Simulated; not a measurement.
# Se2K2Cu2, a composed functional: a self-consistent calculation at fixed positions

Program: an electronic-structure code (development build), plane waves with its own PAW datasets. The cell matches entry 7221372 of the Crystallography Open Database, at 0.996 times its volume per atom.

## Input

Lengths are in Å, energies in eV and positions fractional. Keys for the starting density, mixing and convergence are left out.

```yaml
crystal:
  lattice:
    - [4.174133, 0.0, 0.0]
    - [-2.087066, 3.614909, 0.0]
    - [0.0, 0.0, 9.526609]
  atoms:
    - { symbol: Se, position: [0.3333, 0.6667, 0.25] }
    - { symbol: Se, position: [0.6666, 0.3333, 0.75] }
    - { symbol: K, position: [0.0, 0.0, 0.0] }
    - { symbol: K, position: [0.0, 0.0, 0.5] }
    - { symbol: Cu, position: [0.3333, 0.6667, 0.75] }
    - { symbol: Cu, position: [0.6666, 0.3333, 0.25] }
kpoints:
  mp_grid: { grid: [3, 3, 1], shift: [0, 0, 0] }
magnetization:
  spin_polarized: false
scf:
  occupations: { method: fermi_dirac, width: 0.0561 }
hamiltonian:
  pseudopotentials: { kind: paw }
  xc: { preset: r2scan0, exx: 0.234 }
basis:
  ecutwfc: 500
```

## Result

The hybrid ran on the mesh above. Its free energy and density were then corrected to a 5×5×2 mesh, by adding the change that an r2SCAN run showed between the two meshes.

- Free energy: -27303.5452 eV per cell, -4550.5909 eV per atom (its zero depends on the PAW datasets)
- Valence electrons: 88
- k-points at the start of the run: 4
- Spin: not polarised

Electrons near each atom are the smooth valence density's integral over a sphere (radii in Å: Se 1.40, K 1.40, Cu 1.40). The spheres may overlap, only waves up to 11 Å⁻¹ are summed, and the values aren't ionic charges.

| Atom | Electrons |
|---|---|
| Se 1 | 15.18 |
| Se 2 | 15.18 |
| K 3 | 7.83 |
| K 4 | 7.83 |
| Cu 5 | 18.59 |
| Cu 6 | 18.59 |

Long-wave Fourier components of the smooth valence density, as its integral over the cell times exp(-iG·r), in electrons:

| h k l | d, Å | Re | Im |
|---|---|---|---|
| 0 0 2 | 4.763 | -47.6 | 0.00 |
| 0 1 0 | 3.615 | -16.2 | 0.00 |
| 1 0 0 | 3.615 | -16.2 | -0.01 |
| 1 -1 0 | 3.615 | -16.2 | -0.01 |
| 0 1 1 | 3.380 | -6.21 | 0.00 |
| 0 1 -1 | 3.380 | 6.21 | 0.00 |
| 1 0 1 | 3.380 | 6.20 | 0.00 |
| 1 0 -1 | 3.380 | -6.20 | 0.00 |
| 1 -1 1 | 3.380 | -6.20 | 0.00 |
| 1 -1 -1 | 3.380 | 6.20 | 0.00 |
| 0 1 2 | 2.880 | 34.7 | 0.00 |
| 0 1 -2 | 2.880 | 34.7 | 0.00 |
| 1 0 2 | 2.880 | 34.7 | 0.01 |
| 1 0 -2 | 2.880 | 34.7 | 0.01 |

This state isn't known to be the ground state.
